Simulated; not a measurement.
# Ca2Sn2O6, r2SCAN: a self-consistent calculation at fixed positions

Program: an electronic-structure code (development build), plane waves with its own PAW datasets. The cell is a known structure type with other elements put in, at an estimated volume, with no exact symmetry. It was generated, and needn't be a real material.

## Input

Lengths are in Å, energies in eV and positions fractional. Keys for the starting density, mixing and convergence are left out.

```yaml
crystal:
  lattice:
    - [2.57805625, -1.81129727, -4.62355752]
    - [0.00871308, 3.01246611, -4.57895383]
    - [3.48276162, 1.76833465, 4.58282884]
  atoms:
    - { symbol: Ca, position: [0.368465, 0.40438, 0.111979] }
    - { symbol: Ca, position: [0.627983, 0.647692, 0.907061] }
    - { symbol: Sn, position: [0.139344, 0.150803, 0.446609] }
    - { symbol: Sn, position: [0.862862, 0.850434, 0.546115] }
    - { symbol: O, position: [0.538874, 0.968282, 0.697213] }
    - { symbol: O, position: [0.208491, 0.620642, 0.735112] }
    - { symbol: O, position: [0.940157, 0.215815, 0.694845] }
    - { symbol: O, position: [0.446847, 0.048156, 0.291145] }
    - { symbol: O, position: [0.7692, 0.427141, 0.277486] }
    - { symbol: O, position: [0.071647, 0.828374, 0.300118] }
kpoints:
  mp_grid: { grid: [4, 4, 4], shift: [0.0, 0.5, 0.0] }
magnetization:
  spin_polarized: false
scf:
  occupations: { method: fermi_dirac }
  lower_state_search: "off"
hamiltonian:
  pseudopotentials: { kind: paw }
  xc: r2scan
basis:
  ecutwfc: 500
```

## Result

- Free energy: -19138.1964 eV per cell, -1913.8196 eV per atom (its zero depends on the PAW datasets)
- Energy extrapolated to zero smearing: -19138.1964 eV per cell
- Valence electrons: 84
- k-points at the start of the run: 32
- Spin: not polarised

Electrons near each atom are the smooth valence density's integral over a sphere (radii in Å: Ca 1.40, Sn 1.40, O 0.95). The spheres may overlap, only waves up to 11 Å⁻¹ are summed, and the values aren't ionic charges.

| Atom | Electrons |
|---|---|
| Ca 1 | 8.72 |
| Ca 2 | 8.60 |
| Sn 3 | 13.37 |
| Sn 4 | 12.85 |
| O 5 | 5.76 |
| O 6 | 5.81 |
| O 7 | 5.83 |
| O 8 | 5.75 |
| O 9 | 5.78 |
| O 10 | 5.98 |

Long-wave Fourier components of the smooth valence density, as the integral over the cell of the density times exp(-iG·r), in electrons:

| h k l | d, Å | Re | Im |
|---|---|---|---|
| 0 0 1 | 5.086 | -16.9 | -1.30 |
| 1 0 0 | 4.605 | 4.97 | -0.93 |
| 1 1 -1 | 4.596 | 5.23 | 1.84 |
| 0 1 0 | 4.468 | 7.24 | 1.92 |
| 1 1 0 | 4.067 | -3.89 | -1.50 |
| 0 1 -1 | 4.042 | -12.1 | 1.28 |
| 1 0 -1 | 4.029 | -12.7 | -1.07 |
| 1 0 1 | 3.014 | -22.3 | 0.71 |
| 1 1 -2 | 2.994 | -22.4 | 0.66 |
| 0 1 1 | 2.933 | -25.2 | 2.18 |
| 2 1 -1 | 2.797 | 11.7 | -0.23 |
| 1 2 -1 | 2.739 | 16.3 | -0.61 |
| 1 -1 0 | 2.731 | 11.2 | -0.38 |
| 0 1 -2 | 2.585 | 4.63 | -0.12 |

This state isn't known to be the ground state.
